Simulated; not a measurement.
# PrP, r2SCAN: a self-consistent calculation at fixed positions

Program: an electronic-structure code (development build), plane waves with its own PAW datasets. The cell is a known structure type with other elements put in, then strained and with its atoms displaced. It was generated, and needn't be a real material.

## Input

Lengths are in Å, energies in eV and positions fractional. Keys for the starting density, mixing and convergence are left out.

```yaml
crystal:
  lattice:
    - [-0.035422, 2.845534, 2.921099]
    - [2.897312, 0.009901, 2.875775]
    - [2.859231, 2.76213, 0.047982]
  atoms:
    - { symbol: Pr, position: [0.973092, 0.992781, 0.035904] }
    - { symbol: P, position: [0.550622, 0.475307, 0.504273] }
kpoints:
  mp_grid: { grid: [5, 6, 6], shift: [0.0, 0.0, 0.5] }
magnetization:
  spin_polarized: false
scf:
  occupations: { method: methfessel_paxton, width: 0.0229 }
  lower_state_search: standard
hamiltonian:
  pseudopotentials: { kind: paw }
  xc: r2scan
basis:
  ecutwfc: 500
```

## Result

- Free energy: -7709.6786 eV per cell, -3854.8393 eV per atom (its zero depends on the PAW datasets)
- Energy extrapolated to zero smearing: -7709.6787 eV per cell
- Valence electrons: 18
- k-points at the start of the run: 90
- Spin: not polarised

Electrons near each atom are the smooth valence density's integral over a sphere (radii in Å: Pr 1.40, P 1.39). The spheres may overlap, only waves up to 11 Å⁻¹ are summed, and the values aren't ionic charges.

| Atom | Electrons |
|---|---|
| Pr 1 | 10.46 |
| P 2 | 4.73 |

Long-wave Fourier components of the smooth valence density, as the integral over the cell of the density times exp(-iG·r), in electrons:

| h k l | d, Å | Re | Im |
|---|---|---|---|
| 1 0 0 | 3.361 | 4.14 | 1.86 |
| 1 1 1 | 3.306 | 4.10 | 0.38 |
| 0 1 0 | 3.289 | 4.06 | -0.07 |
| 0 0 1 | 3.231 | 3.82 | -1.33 |
| 0 1 1 | 2.895 | 6.86 | -0.70 |
| 1 1 0 | 2.873 | 6.71 | 0.81 |
| 1 0 1 | 2.797 | 6.38 | -0.82 |
| 1 2 1 | 2.041 | 2.88 | 0.07 |
| 1 -1 0 | 2.038 | 2.79 | 0.15 |
| 2 1 1 | 2.038 | 2.77 | 0.23 |
| 1 0 -1 | 2.038 | 2.65 | 0.86 |
| 1 1 2 | 1.986 | 2.51 | -0.61 |
| 0 1 -1 | 1.972 | 2.41 | 0.65 |
| 1 -1 -1 | 1.756 | 1.42 | 0.53 |

This state isn't known to be the ground state. Spin polarisation was switched off, and a magnetic state may lie much lower.
